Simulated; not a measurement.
# O2Fe2Cs2, PBE: a self-consistent calculation at fixed positions

Program: an electronic-structure code (development build), plane waves with its own PAW datasets. The cell is a known structure type with other elements put in, then strained and with its atoms displaced. It was generated, and needn't be a real material.

## Input

Lengths are in Å, energies in eV and positions fractional. Keys for the starting density, mixing and convergence are left out.

```yaml
crystal:
  lattice:
    - [5.917539, 0.07641, 0.061139]
    - [2.892462, -4.793801, 0.098344]
    - [-0.052713, 0.067338, -5.058881]
  atoms:
    - { symbol: O, position: [0.871544, 0.246585, 0.760532] }
    - { symbol: O, position: [0.120527, 0.743587, 0.247263] }
    - { symbol: Fe, position: [0.004453, 0.993387, 0.992109] }
    - { symbol: Fe, position: [0.992654, 0.005493, 0.503951] }
    - { symbol: Cs, position: [0.325528, 0.344889, 0.744738] }
    - { symbol: Cs, position: [0.662094, 0.666566, 0.246676] }
kpoints:
  mp_grid: { grid: [4, 4, 4], shift: [0.0, 0.5, 0.5] }
magnetization:
  spin_polarized: false
scf:
  occupations: { method: fermi_dirac }
  lower_state_search: "off"
hamiltonian:
  pseudopotentials: { kind: paw }
  xc: pbe
basis:
  ecutwfc: 420
```

## Result

- Free energy: -21435.7187 eV per cell, -3572.6198 eV per atom (its zero depends on the PAW datasets)
- Energy extrapolated to zero smearing: -21435.5693 eV per cell
- Valence electrons: 62
- k-points at the start of the run: 32
- Spin: not polarised

Electrons near each atom are the smooth valence density's integral over a sphere (radii in Å: O 0.95, Fe 1.40, Cs 1.40). The spheres may overlap, only waves up to 11 Å⁻¹ are summed, and the values aren't ionic charges.

| Atom | Electrons |
|---|---|
| O 1 | 5.77 |
| O 2 | 5.70 |
| Fe 3 | 16.61 |
| Fe 4 | 16.61 |
| Cs 5 | 6.72 |
| Cs 6 | 6.72 |

Long-wave Fourier components of the smooth valence density, as its integral over the cell times exp(-iG·r), in electrons:

| h k l | d, Å | Re | Im |
|---|---|---|---|
| 1 0 0 | 5.106 | 30.1 | 0.20 |
| 0 0 1 | 5.057 | 0.37 | 1.03 |
| 1 1 0 | 4.984 | 30.0 | 0.77 |
| 0 1 0 | 4.829 | 21.6 | 0.33 |
| 1 1 -1 | 3.608 | 0.59 | -1.64 |
| 1 0 -1 | 3.600 | 0.02 | -1.58 |
| 1 0 1 | 3.586 | 0.55 | 0.47 |
| 0 1 -1 | 3.542 | -16.4 | -0.12 |
| 1 1 1 | 3.494 | 0.25 | 0.97 |
| 0 1 1 | 3.445 | 16.0 | 1.87 |
| 2 1 0 | 2.958 | 37.0 | 1.44 |
| 1 -1 0 | 2.861 | 21.2 | 0.56 |
| 1 2 0 | 2.796 | 20.7 | -0.35 |
| 2 1 -1 | 2.577 | 0.11 | -1.50 |

This state isn't known to be the ground state.
